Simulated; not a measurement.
# RuGa, PBE with spin-orbit coupling: a self-consistent calculation at fixed positions

Program: an electronic-structure code (development build), plane waves with its own PAW datasets. The cell is a known structure type with other elements put in, at an estimated volume. It was generated, and needn't be a real material.

## Input

Lengths are in Å, energies in eV and positions fractional. Keys for the starting density, mixing and convergence are left out.

```yaml
crystal:
  lattice:
    - [2.97303947, 0.0, 0.0]
    - [0.0, 2.97303947, 0.0]
    - [0.0, 0.0, 2.97303947]
  atoms:
    - { symbol: Ru, position: [0.5, 0.5, 0.5], spin: 2, spin_axis: [-0.50641, 0.58463, -0.63384] }
    - { symbol: Ga, position: [0.0, 0.0, 0.0] }
kpoints:
  mp_grid: { grid: [6, 6, 6], shift: [0.5, 0.5, 0.5] }
magnetization:
  noncollinear: true
  spin_orbit: true
scf:
  occupations: { method: gaussian, width: 0.034 }
hamiltonian:
  pseudopotentials: { kind: paw_fr }
  xc: pbe
basis:
  ecutwfc: 420
```

## Result

- Free energy: -9663.8569 eV per cell, -4831.9284 eV per atom (its zero depends on the PAW datasets)
- Energy extrapolated to zero smearing: -9663.8566 eV per cell
- Valence electrons: 29
- k-points at the start of the run: 108
- Spin: spinor wavefunctions
- Total spin moment of the cell: about (-0.1, 0.1, -0.1) μB

Electrons near each atom are the smooth valence density's integral over a sphere (radii in Å: Ru 1.40, Ga 1.40). The spheres may overlap, only waves up to 11 Å⁻¹ are summed, and the values aren't ionic charges. The spin moments are the program's own, under a smooth weight round each atom that overlaps its neighbours', so an atom can show some of a neighbour's spin and they needn't add up to the total.

| Atom | Electrons | Spin moment (x, y, z), μB |
|---|---|---|
| Ru 1 | 15.50 | -0.05, 0.06, -0.06 |
| Ga 2 | 12.69 | 0.00, 0.00, 0.00 |

Long-wave Fourier components of the smooth valence density, as its integral over the cell times exp(-iG·r), in electrons:

| h k l | d, Å | Re | Im |
|---|---|---|---|
| 0 0 1 | 2.973 | -0.58 | 0.00 |
| 0 1 0 | 2.973 | -0.58 | 0.00 |
| 1 0 0 | 2.973 | -0.58 | 0.00 |
| 0 1 1 | 2.102 | 13.4 | 0.00 |
| 0 1 -1 | 2.102 | 13.4 | 0.00 |
| 1 0 1 | 2.102 | 13.4 | 0.00 |
| 1 0 -1 | 2.102 | 13.4 | 0.00 |
| 1 1 0 | 2.102 | 13.4 | 0.00 |
| 1 -1 0 | 2.102 | 13.4 | 0.00 |
| 1 1 1 | 1.716 | 1.75 | 0.00 |
| 1 1 -1 | 1.716 | 1.75 | 0.00 |
| 1 -1 1 | 1.716 | 1.75 | 0.00 |
| 1 -1 -1 | 1.716 | 1.75 | 0.00 |
| 0 0 2 | 1.486 | 8.29 | 0.00 |

This state isn't known to be the ground state.
